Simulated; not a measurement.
# Ag2Ga2Se4, r2SCAN: a self-consistent calculation at fixed positions

Program: an electronic-structure code (development build), plane waves with its own PAW datasets. The cell is a slab in vacuum. It was generated, and needn't be a real material.

## Input

Lengths are in Å, energies in eV and positions fractional. Keys for the starting density, mixing and convergence are left out.

```yaml
crystal:
  lattice:
    - [6.929107, 0.0, 0.0]
    - [2.607121, -5.415581, 0.0]
    - [0.0, 0.0, 21.57281595]
  atoms:
    - { symbol: Ag, position: [0.252474, 0.887551, 0.55558599] }
    - { symbol: Ag, position: [0.733036, 0.136709, 0.48854316] }
    - { symbol: Ga, position: [0.060261, 0.481175, 0.42400918] }
    - { symbol: Ga, position: [0.977672, 0.525252, 0.60598561] }
    - { symbol: Se, position: [0.804223, 0.378246, 0.39401439] }
    - { symbol: Se, position: [0.401949, 0.055952, 0.46008447] }
    - { symbol: Se, position: [0.976916, 0.746039, 0.50285848] }
    - { symbol: Se, position: [0.647535, 0.424045, 0.57721659] }
kpoints:
  mp_grid: { grid: [3, 4, 1], shift: [0.0, 0.0, 0.0] }
magnetization:
  spin_polarized: false
scf:
  occupations: { method: methfessel_paxton, width: 0.0167 }
  lower_state_search: "off"
hamiltonian:
  pseudopotentials: { kind: paw }
  xc: r2scan
efield:
  axis: 3
  dipole_correction: true
  amplitude: -0.218
basis:
  ecutwfc: 500
```

## Result

- Free energy: -44698.3284 eV per cell, -5587.2911 eV per atom (its zero depends on the PAW datasets)
- Energy extrapolated to zero smearing: -44698.3283 eV per cell
- Valence electrons: 128
- k-points at the start of the run: 7
- Spin: not polarised

Electrons near each atom are the smooth valence density's integral over a sphere (radii in Å: Ag 1.40, Ga 1.40, Se 1.40). The spheres may overlap, only waves up to 11 Å⁻¹ are summed, and the values aren't ionic charges.

| Atom | Electrons |
|---|---|
| Ag 1 | 17.88 |
| Ag 2 | 18.27 |
| Ga 3 | 12.13 |
| Ga 4 | 11.63 |
| Se 5 | 14.99 |
| Se 6 | 14.82 |
| Se 7 | 15.37 |
| Se 8 | 14.92 |

Long-wave Fourier components of the smooth valence density, as its integral over the cell times exp(-iG·r), in electrons:

| h k l | d, Å | Re | Im |
|---|---|---|---|
| 0 0 1 | 21.573 | -116 | 1.11 |
| 0 0 2 | 10.786 | 83.7 | -2.01 |
| 0 0 3 | 7.191 | -43.7 | 2.43 |
| 1 0 0 | 6.243 | 18.7 | 16.3 |
| 1 0 1 | 5.997 | -10.3 | -15.0 |
| 1 0 -1 | 5.997 | -20.2 | -11.6 |
| 1 1 0 | 5.416 | 2.25 | -6.52 |
| 0 1 0 | 5.416 | -8.83 | -8.44 |
| 1 0 2 | 5.403 | -0.77 | 9.09 |
| 1 0 -2 | 5.403 | 14.5 | 2.77 |
| 0 0 4 | 5.393 | 8.99 | -1.95 |
| 1 1 1 | 5.253 | -2.83 | 9.02 |
| 1 1 -1 | 5.253 | -2.90 | -3.91 |
| 0 1 1 | 5.253 | -7.81 | 5.02 |

This state isn't known to be the ground state.
